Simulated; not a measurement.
# Te4Br4Se4, r2SCAN with spin-orbit coupling: a self-consistent calculation at fixed positions

Program: an electronic-structure code (development build), plane waves with its own PAW datasets. The cell is a known structure type with other elements put in, then strained and with its atoms displaced. It was generated, and needn't be a real material.

## Input

Lengths are in Å, energies in eV and positions fractional. Keys for the starting density, mixing and convergence are left out.

```yaml
crystal:
  lattice:
    - [8.286289, 0.051288, 0.014719]
    - [0.060788, 9.705229, -0.034035]
    - [0.007074, -0.013802, 4.129709]
  atoms:
    - { symbol: Te, position: [0.137186, 0.108537, 0.246059] }
    - { symbol: Te, position: [0.86707, 0.868347, 0.734103] }
    - { symbol: Te, position: [0.626807, 0.396774, 0.238416] }
    - { symbol: Te, position: [0.365232, 0.607775, 0.772958] }
    - { symbol: Br, position: [0.504402, 0.83181, 0.291031] }
    - { symbol: Br, position: [0.444422, 0.181379, 0.76342] }
    - { symbol: Br, position: [0.005527, 0.66465, 0.239718] }
    - { symbol: Br, position: [0.980016, 0.31585, 0.815354] }
    - { symbol: Se, position: [0.84956, 0.026045, 0.223968] }
    - { symbol: Se, position: [0.20082, 0.964178, 0.741036] }
    - { symbol: Se, position: [0.323775, 0.425957, 0.26774] }
    - { symbol: Se, position: [0.67831, 0.529833, 0.753116] }
kpoints:
  mp_grid: { grid: [2, 2, 4], shift: [0.0, 0.0, 0.0] }
magnetization:
  noncollinear: true
  spin_orbit: true
scf:
  occupations: { method: fermi_dirac }
hamiltonian:
  pseudopotentials: { kind: paw_fr }
  xc: r2scan
basis:
  ecutwfc: 500
```

## Result

- Free energy: -60989.4513 eV per cell, -5082.4543 eV per atom (its zero depends on the PAW datasets)
- Energy extrapolated to zero smearing: -60989.3390 eV per cell
- Valence electrons: 156
- k-points at the start of the run: 12
- Spin: spinor wavefunctions, with every site's spin moment under 0.01 μB

Electrons near each atom are the smooth valence density's integral over a sphere (radii in Å: Te 1.40, Br 1.40, Se 1.40). The spheres may overlap, only waves up to 11 Å⁻¹ are summed, and the values aren't ionic charges.

| Atom | Electrons |
|---|---|
| Te 1 | 14.08 |
| Te 2 | 14.00 |
| Te 3 | 14.17 |
| Te 4 | 13.91 |
| Br 5 | 5.99 |
| Br 6 | 6.05 |
| Br 7 | 6.02 |
| Br 8 | 6.04 |
| Se 9 | 15.11 |
| Se 10 | 15.02 |
| Se 11 | 14.95 |
| Se 12 | 15.15 |

Long-wave Fourier components of the smooth valence density, as its integral over the cell times exp(-iG·r), in electrons:

| h k l | d, Å | Re | Im |
|---|---|---|---|
| 0 1 0 | 9.704 | -0.54 | -1.75 |
| 1 0 0 | 8.286 | -0.14 | -4.19 |
| 1 1 0 | 6.341 | 36.0 | -2.82 |
| 1 -1 0 | 6.263 | 47.9 | -7.19 |
| 0 2 0 | 4.852 | 41.3 | 7.26 |
| 1 2 0 | 4.210 | -14.7 | -3.29 |
| 1 -2 0 | 4.165 | 12.5 | 5.60 |
| 2 0 0 | 4.143 | -17.9 | 8.24 |
| 0 0 1 | 4.130 | 3.15 | -0.03 |
| 2 1 0 | 3.828 | -15.7 | 5.67 |
| 0 1 -1 | 3.809 | 25.8 | -1.10 |
| 2 -1 0 | 3.793 | 14.3 | 4.72 |
| 0 1 1 | 3.791 | -28.3 | -4.41 |
| 1 0 1 | 3.701 | 1.79 | -0.64 |

This state isn't known to be the ground state.
